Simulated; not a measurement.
# Pb2Mn2O6, PBE: a self-consistent calculation at fixed positions

Program: an electronic-structure code (development build), plane waves with its own PAW datasets. The cell is a known structure type with other elements put in, at an estimated volume. It was generated, and needn't be a real material.

## Input

Lengths are in Å, energies in eV and positions fractional. Keys for the starting density, mixing and convergence are left out.

```yaml
crystal:
  lattice:
    - [7.87031822, 0.0, 0.0]
    - [0.0, 3.93515911, 0.0]
    - [0.0, 0.0, 4.17342759]
  atoms:
    - { symbol: Pb, position: [0.0, 0.0, 0.0] }
    - { symbol: Pb, position: [0.5, 0.0, 0.0] }
    - { symbol: Mn, position: [0.25, 0.5, 0.5368] }
    - { symbol: Mn, position: [0.75, 0.5, 0.5368] }
    - { symbol: O, position: [0.25, 0.5, 0.11] }
    - { symbol: O, position: [0.75, 0.5, 0.11] }
    - { symbol: O, position: [0.25, 0.0, 0.609] }
    - { symbol: O, position: [0.75, 0.0, 0.609] }
    - { symbol: O, position: [0.0, 0.5, 0.609] }
    - { symbol: O, position: [0.5, 0.5, 0.609] }
kpoints:
  mp_grid: { grid: [3, 5, 4], shift: [0.5, 0.5, 0.0] }
magnetization:
  spin_polarized: false
scf:
  occupations: { method: gaussian, width: 0.0504 }
hamiltonian:
  pseudopotentials: { kind: paw }
  xc: pbe
basis:
  ecutwfc: 420
```

## Result

- Free energy: -35011.5188 eV per cell, -3501.1519 eV per atom (its zero depends on the PAW datasets)
- Energy extrapolated to zero smearing: -35011.5058 eV per cell
- Valence electrons: 94
- k-points at the start of the run: 18
- Spin: not polarised

Electrons near each atom are the smooth valence density's integral over a sphere (radii in Å: Pb 1.40, Mn 1.40, O 0.95). The spheres may overlap, only waves up to 11 Å⁻¹ are summed, and the values aren't ionic charges.

| Atom | Electrons |
|---|---|
| Pb 1 | 11.78 |
| Pb 2 | 11.78 |
| Mn 3 | 15.25 |
| Mn 4 | 15.25 |
| O 5 | 5.59 |
| O 6 | 5.59 |
| O 7 | 5.59 |
| O 8 | 5.59 |
| O 9 | 5.59 |
| O 10 | 5.59 |

Long-wave Fourier components of the smooth valence density, as the integral over the cell of the density times exp(-iG·r), in electrons:

| h k l | d, Å | Re | Im |
|---|---|---|---|
| 0 0 1 | 4.173 | -12.1 | 11.9 |
| 0 1 0 | 3.935 | -14.9 | 0.00 |
| 2 0 0 | 3.935 | -14.9 | 0.00 |
| 0 1 1 | 2.863 | 26.9 | 0.97 |
| 0 1 -1 | 2.863 | 26.9 | -0.97 |
| 2 0 1 | 2.863 | 26.9 | 0.97 |
| 2 0 -1 | 2.863 | 26.9 | -0.97 |
| 2 1 0 | 2.783 | 24.7 | 0.00 |
| 2 -1 0 | 2.783 | 24.7 | 0.00 |
| 2 1 1 | 2.315 | 10.8 | -9.85 |
| 2 1 -1 | 2.315 | 10.8 | 9.85 |
| 2 -1 1 | 2.315 | 10.8 | -9.85 |
| 2 -1 -1 | 2.315 | 10.8 | 9.85 |
| 0 0 2 | 2.087 | 26.9 | -25.6 |

This state isn't known to be the ground state. Spin polarisation was switched off, and a magnetic state may lie much lower.
